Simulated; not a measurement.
# Co4P4, r2SCAN0: a self-consistent calculation at fixed positions

Program: an electronic-structure code (development build), plane waves with its own PAW datasets. The cell matches entry 9008928 of the Crystallography Open Database, at 0.994 times its volume per atom.

## Input

Lengths are in Å, energies in eV and positions fractional. Keys for the starting density, mixing and convergence are left out.

```yaml
crystal:
  lattice:
    - [5.588438, 0.0, 0.0]
    - [0.0, 5.066425, 0.0]
    - [0.0, 0.0, 3.274811]
  atoms:
    - { symbol: Co, position: [0.2, 0.005, 0.25] }
    - { symbol: Co, position: [0.8, 0.995, 0.75] }
    - { symbol: Co, position: [0.7, 0.495, 0.75] }
    - { symbol: Co, position: [0.3, 0.505, 0.25] }
    - { symbol: P, position: [0.57, 0.19, 0.25] }
    - { symbol: P, position: [0.43, 0.81, 0.75] }
    - { symbol: P, position: [0.07, 0.31, 0.75] }
    - { symbol: P, position: [0.93, 0.69, 0.25] }
kpoints:
  mp_grid: { grid: [2, 3, 4], shift: [0, 0, 0] }
magnetization:
  spin_polarized: false
scf:
  occupations: { method: fermi_dirac, width: 0.0511 }
hamiltonian:
  pseudopotentials: { kind: paw }
  xc: r2scan0
basis:
  ecutwfc: 500
```

## Result

The hybrid ran on the mesh above. Its free energy and density were then corrected to a 3×4×6 mesh, by adding the change that an r2SCAN run showed between the two meshes.

- Free energy: -23551.9028 eV per cell, -2943.9878 eV per atom (its zero depends on the PAW datasets)
- Valence electrons: 88
- k-points at the start of the run: 12
- Spin: not polarised

Electrons near each atom are the smooth valence density's integral over a sphere (radii in Å: Co 1.39, P 1.39). The spheres may overlap, only waves up to 11 Å⁻¹ are summed, and the values aren't ionic charges.

| Atom | Electrons |
|---|---|
| Co 1 | 17.55 |
| Co 2 | 17.55 |
| Co 3 | 17.55 |
| Co 4 | 17.55 |
| P 5 | 5.02 |
| P 6 | 5.02 |
| P 7 | 5.02 |
| P 8 | 5.02 |

Long-wave Fourier components of the smooth valence density, as its integral over the cell times exp(-iG·r), in electrons:

| h k l | d, Å | Re | Im |
|---|---|---|---|
| 1 1 0 | 3.753 | 13.9 | 0.00 |
| 1 -1 0 | 3.753 | 13.9 | 0.00 |
| 1 0 1 | 2.825 | -44.2 | 0.00 |
| 1 0 -1 | 2.825 | 44.2 | 0.00 |
| 2 0 0 | 2.794 | -36.0 | 0.00 |
| 0 2 0 | 2.533 | 42.8 | 0.00 |
| 1 1 1 | 2.468 | 2.93 | 0.00 |
| 1 1 -1 | 2.468 | -2.93 | 0.00 |
| 1 -1 1 | 2.468 | -2.93 | 0.00 |
| 1 -1 -1 | 2.468 | 2.93 | 0.00 |
| 2 1 0 | 2.447 | -3.50 | 0.00 |
| 2 -1 0 | 2.447 | 3.50 | 0.00 |
| 1 2 0 | 2.307 | -1.60 | 0.00 |
| 1 -2 0 | 2.307 | 1.60 | 0.00 |

This state isn't known to be the ground state.
